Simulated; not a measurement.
# Ni2S2Tl, PBE: a self-consistent calculation at fixed positions

Program: an electronic-structure code (development build), plane waves with its own PAW datasets. The cell is strained, with displaced atoms. It was generated, and needn't be a real material.

## Input

Lengths are in Å, energies in eV and positions fractional. Keys for the starting density, mixing and convergence are left out.

```yaml
crystal:
  lattice:
    - [-0.048904, 3.874732, -0.021389]
    - [3.929373, -0.048904, 0.114275]
    - [1.747817, 1.948929, -6.270881]
  atoms:
    - { symbol: Ni, position: [0.763041, 0.274472, 0.494359] }
    - { symbol: Ni, position: [0.226891, 0.750257, 0.506621] }
    - { symbol: S, position: [0.371048, 0.371331, 0.277102] }
    - { symbol: S, position: [0.644963, 0.646434, 0.711452] }
    - { symbol: Tl, position: [0.999509, 0.99893, 0.994677] }
kpoints:
  mp_grid: { grid: [5, 5, 3], shift: [0.0, 0.5, 0.5] }
magnetization:
  spin_polarized: false
scf:
  occupations: { method: fermi_dirac }
  lower_state_search: "off"
hamiltonian:
  pseudopotentials: { kind: paw }
  xc: pbe
basis:
  ecutwfc: 420
```

## Result

- Free energy: -24928.9344 eV per cell, -4985.7869 eV per atom (its zero depends on the PAW datasets)
- Energy extrapolated to zero smearing: -24928.8337 eV per cell
- Valence electrons: 61
- k-points at the start of the run: 38
- Spin: not polarised

Electrons near each atom are the smooth valence density's integral over a sphere (radii in Å: Ni 1.38, S 1.32, Tl 1.40). The spheres may overlap, only waves up to 11 Å⁻¹ are summed, and the values aren't ionic charges.

| Atom | Electrons |
|---|---|
| Ni 1 | 17.60 |
| Ni 2 | 17.60 |
| S 3 | 5.30 |
| S 4 | 5.36 |
| Tl 5 | 11.17 |

Long-wave Fourier components of the smooth valence density, as its integral over the cell times exp(-iG·r), in electrons:

| h k l | d, Å | Re | Im |
|---|---|---|---|
| 0 0 1 | 6.309 | -24.5 | 0.39 |
| 0 1 0 | 3.811 | 1.59 | 0.49 |
| 1 0 1 | 3.714 | 1.87 | 0.31 |
| 1 0 0 | 3.693 | 7.17 | 0.35 |
| 0 1 1 | 3.685 | 5.20 | 0.33 |
| 0 0 2 | 3.154 | 29.8 | -0.07 |
| 0 1 -1 | 2.958 | 14.3 | -0.82 |
| 1 0 2 | 2.864 | 11.8 | 0.57 |
| 1 0 -1 | 2.835 | 6.49 | -0.69 |
| 1 -1 0 | 2.791 | -15.1 | -2.87 |
| 0 1 2 | 2.788 | 10.4 | 0.53 |
| 1 1 1 | 2.723 | -15.0 | 1.22 |
| 1 -1 1 | 2.600 | 30.1 | 2.83 |
| 1 1 0 | 2.532 | 29.4 | -1.01 |

This state isn't known to be the ground state.
